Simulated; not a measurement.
# Yb2Co4, r2SCAN: a self-consistent calculation at fixed positions

Program: an electronic-structure code (development build), plane waves with its own PAW datasets. The cell is strained, with displaced atoms. It was generated, and needn't be a real material.

## Input

Lengths are in Å, energies in eV and positions fractional. Keys for the starting density, mixing and convergence are left out.

```yaml
crystal:
  lattice:
    - [-0.167365, 3.597163, 3.725389]
    - [3.565585, -0.058334, 3.616358]
    - [3.562269, 3.484816, -0.055018]
  atoms:
    - { symbol: Yb, position: [0.000334, 0.077016, 0.949164], spin: 1.0 }
    - { symbol: Yb, position: [0.25926, 0.227659, 0.276527], spin: -1.0 }
    - { symbol: Co, position: [0.662683, 0.604517, 0.669291], spin: 3.0 }
    - { symbol: Co, position: [0.152978, 0.604039, 0.635397], spin: -3.0 }
    - { symbol: Co, position: [0.683108, 0.620215, 0.167142], spin: 3.0 }
    - { symbol: Co, position: [0.660365, 0.040273, 0.589655], spin: -3.0 }
kpoints:
  mp_grid: { grid: [4, 4, 4], shift: [0.5, 0.5, 0.5] }
magnetization:
  spin_polarized: true
scf:
  occupations: { method: gaussian, width: 0.0103 }
hamiltonian:
  pseudopotentials: { kind: paw }
  xc: r2scan
basis:
  ecutwfc: 500
```

## Result

- Free energy: -48136.3176 eV per cell, -8022.7196 eV per atom (its zero depends on the PAW datasets)
- Energy extrapolated to zero smearing: -48136.3174 eV per cell
- Valence electrons: 116
- k-points at the start of the run: 32
- Spin: collinear
- Total spin moment of the cell: about -6.1 μB

Electrons near each atom are the smooth valence density's integral over a sphere (radii in Å: Yb 1.40, Co 1.39). The spheres may overlap, only waves up to 11 Å⁻¹ are summed, and the values aren't ionic charges. The spin moments are the program's own, from other spheres that don't overlap.

| Atom | Electrons | Spin moment, μB |
|---|---|---|
| Yb 1 | 22.30 | -0.20 |
| Yb 2 | 22.23 | -0.16 |
| Co 3 | 17.04 | -1.63 |
| Co 4 | 16.61 | -1.68 |
| Co 5 | 16.56 | -1.79 |
| Co 6 | 16.90 | -1.67 |

Long-wave Fourier components of the smooth valence density, as the integral over the cell of the density times exp(-iG·r), in electrons:

| h k l | d, Å | Re | Im |
|---|---|---|---|
| 1 0 0 | 4.349 | 5.46 | 6.57 |
| 0 1 0 | 4.183 | 0.33 | -4.24 |
| 0 0 1 | 4.171 | -6.45 | 5.70 |
| 1 1 1 | 4.091 | 4.87 | -4.04 |
| 1 1 0 | 3.695 | -11.7 | -9.91 |
| 0 1 1 | 3.642 | -7.62 | -6.46 |
| 1 0 1 | 3.567 | 4.15 | 8.40 |
| 1 0 -1 | 2.653 | 28.4 | -5.27 |
| 1 -1 0 | 2.610 | 30.0 | 6.88 |
| 2 1 1 | 2.584 | 26.5 | -0.57 |
| 0 1 -1 | 2.550 | 24.1 | -6.22 |
| 1 2 1 | 2.538 | 30.8 | -21.0 |
| 1 1 2 | 2.491 | 31.4 | 19.9 |
| 2 1 0 | 2.264 | 33.7 | 10.1 |

This state isn't known to be the ground state.
